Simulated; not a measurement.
# W2Cd2O8, a composed functional: a self-consistent calculation at fixed positions

Program: an electronic-structure code (development build), plane waves with its own PAW datasets. The cell is a known structure type with other elements put in, at an estimated volume. It was generated, and needn't be a real material.

## Input

Lengths are in Å, energies in eV and positions fractional. Keys for the starting density, mixing and convergence are left out.

```yaml
crystal:
  lattice:
    - [0.0, 5.214893, 0.0]
    - [5.214893, 0.0, 0.0]
    - [2.607447, 2.607447, -5.661942]
  atoms:
    - { symbol: W, position: [0.375, 0.125, 0.75] }
    - { symbol: W, position: [0.625, 0.875, 0.25] }
    - { symbol: Cd, position: [0.875, 0.625, 0.75] }
    - { symbol: Cd, position: [0.125, 0.375, 0.25] }
    - { symbol: O, position: [0.1331, 0.2821, 0.9158] }
    - { symbol: O, position: [0.7821, 0.9511, 0.4158] }
    - { symbol: O, position: [0.4511, 0.8021, 0.9158] }
    - { symbol: O, position: [0.3021, 0.6331, 0.4158] }
    - { symbol: O, position: [0.8669, 0.7179, 0.0842] }
    - { symbol: O, position: [0.2179, 0.0489, 0.5842] }
    - { symbol: O, position: [0.5489, 0.1979, 0.0842] }
    - { symbol: O, position: [0.6979, 0.3669, 0.5842] }
kpoints:
  mp_grid: { grid: [4, 4, 3], shift: [0.5, 0.5, 0.0] }
magnetization:
  spin_polarized: false
scf:
  occupations: { method: fermi_dirac }
  lower_state_search: "off"
hamiltonian:
  pseudopotentials: { kind: paw }
  xc: { exchange: r2scan, correlation: pbesol }
basis:
  ecutwfc: 500
```

## Result

- Free energy: -41937.0121 eV per cell, -3494.7510 eV per atom (its zero depends on the PAW datasets)
- Energy extrapolated to zero smearing: -41937.0121 eV per cell
- Valence electrons: 116
- k-points at the start of the run: 24
- Spin: not polarised

Electrons near each atom are the smooth valence density's integral over a sphere (radii in Å: W 1.40, Cd 1.40, O 0.95). The spheres may overlap, only waves up to 11 Å⁻¹ are summed, and the values aren't ionic charges.

| Atom | Electrons |
|---|---|
| W 1 | 14.12 |
| W 2 | 14.12 |
| Cd 3 | 18.40 |
| Cd 4 | 18.40 |
| O 5 | 5.83 |
| O 6 | 5.83 |
| O 7 | 5.83 |
| O 8 | 5.83 |
| O 9 | 5.83 |
| O 10 | 5.83 |
| O 11 | 5.83 |
| O 12 | 5.83 |

Long-wave Fourier components of the smooth valence density, as the integral over the cell of the density times exp(-iG·r), in electrons:

| h k l | d, Å | Re | Im |
|---|---|---|---|
| 0 1 0 | 4.737 | -4.70 | 0.00 |
| 0 1 1 | 4.737 | -4.70 | 0.00 |
| 1 0 0 | 4.737 | 4.70 | 0.00 |
| 1 0 1 | 4.737 | -4.70 | 0.00 |
| 1 1 0 | 3.090 | -42.6 | 0.00 |
| 1 1 2 | 3.090 | 42.6 | 0.00 |
| 1 -1 1 | 3.090 | 42.6 | 0.00 |
| 1 -1 -1 | 3.090 | -42.6 | 0.00 |
| 0 1 -1 | 3.058 | 2.67 | 0.00 |
| 1 0 -1 | 3.058 | 2.67 | 0.00 |
| 0 1 2 | 3.058 | 2.67 | 0.00 |
| 1 0 2 | 3.058 | -2.67 | 0.00 |
| 0 0 2 | 2.831 | -22.3 | 0.00 |
| 0 2 1 | 2.607 | 13.5 | 0.00 |

This state isn't known to be the ground state.
